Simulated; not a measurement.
# CsI3SnCl, CAM-B3LYP: a self-consistent calculation at fixed positions

Program: an electronic-structure code (development build), plane waves with its own PAW datasets. The cell is a crystal's, with a point defect. It was generated, and needn't be a real material.

## Input

Lengths are in Å, energies in eV and positions fractional. Keys for the starting density, mixing and convergence are left out.

```yaml
crystal:
  lattice:
    - [6.411971, 0.003875, -0.056581]
    - [0.003875, 6.386646, -0.033001]
    - [-0.056581, -0.033001, 6.493891]
  atoms:
    - { symbol: Cs, position: [0.047332, 0.019534, 0.993319] }
    - { symbol: I, position: [0.011593, 0.484313, 0.501008] }
    - { symbol: I, position: [0.500514, 0.017018, 0.513693] }
    - { symbol: I, position: [0.437359, 0.487514, 0.985893] }
    - { symbol: Sn, position: [0.465194, 0.541754, 0.514427] }
    - { symbol: Cl, position: [0.167426, 0.476899, 0.825482] }
kpoints:
  mp_grid: { grid: [2, 2, 2], shift: [0, 0, 0] }
magnetization:
  spin_polarized: false
scf:
  occupations: { method: fermi_dirac, width: 0.0867 }
hamiltonian:
  pseudopotentials: { kind: paw }
  xc: cam_b3lyp
basis:
  ecutwfc: 420
```

## Result

The hybrid ran on the mesh above. Its free energy and density were then corrected to a 3×3×3 mesh, by adding the change that a BLYP run showed between the two meshes.

- Free energy: -35430.3181 eV per cell, -5905.0530 eV per atom (its zero depends on the PAW datasets)
- Valence electrons: 81
- k-points at the start of the run: 8
- Spin: not polarised

Electrons near each atom are the smooth valence density's integral over a sphere (radii in Å: Cs 1.40, I 1.40, Sn 1.40, Cl 1.28). The spheres may overlap, only waves up to 11 Å⁻¹ are summed, and the values aren't ionic charges.

| Atom | Electrons |
|---|---|
| Cs 1 | 6.66 |
| I 2 | 15.31 |
| I 3 | 15.13 |
| I 4 | 15.51 |
| Sn 5 | 12.11 |
| Cl 6 | 6.85 |

Long-wave Fourier components of the smooth valence density, as its integral over the cell times exp(-iG·r), in electrons:

| h k l | d, Å | Re | Im |
|---|---|---|---|
| 0 0 1 | 6.493 | -17.9 | 9.29 |
| 1 0 0 | 6.411 | -16.3 | -16.5 |
| 0 1 0 | 6.386 | -25.8 | -2.81 |
| 1 0 -1 | 4.603 | -0.26 | -4.87 |
| 0 1 -1 | 4.577 | -0.60 | 3.18 |
| 0 1 1 | 4.530 | 0.69 | -7.23 |
| 1 1 0 | 4.527 | -2.54 | 8.47 |
| 1 0 1 | 4.523 | 8.90 | -6.07 |
| 1 -1 0 | 4.522 | -1.03 | 13.7 |
| 1 1 -1 | 3.748 | 31.1 | 6.21 |
| 1 -1 -1 | 3.720 | 34.0 | 0.21 |
| 1 -1 1 | 3.702 | 25.5 | -0.93 |
| 1 1 1 | 3.680 | 23.7 | 3.10 |
| 0 0 2 | 3.246 | 41.5 | 1.89 |

This state isn't known to be the ground state.
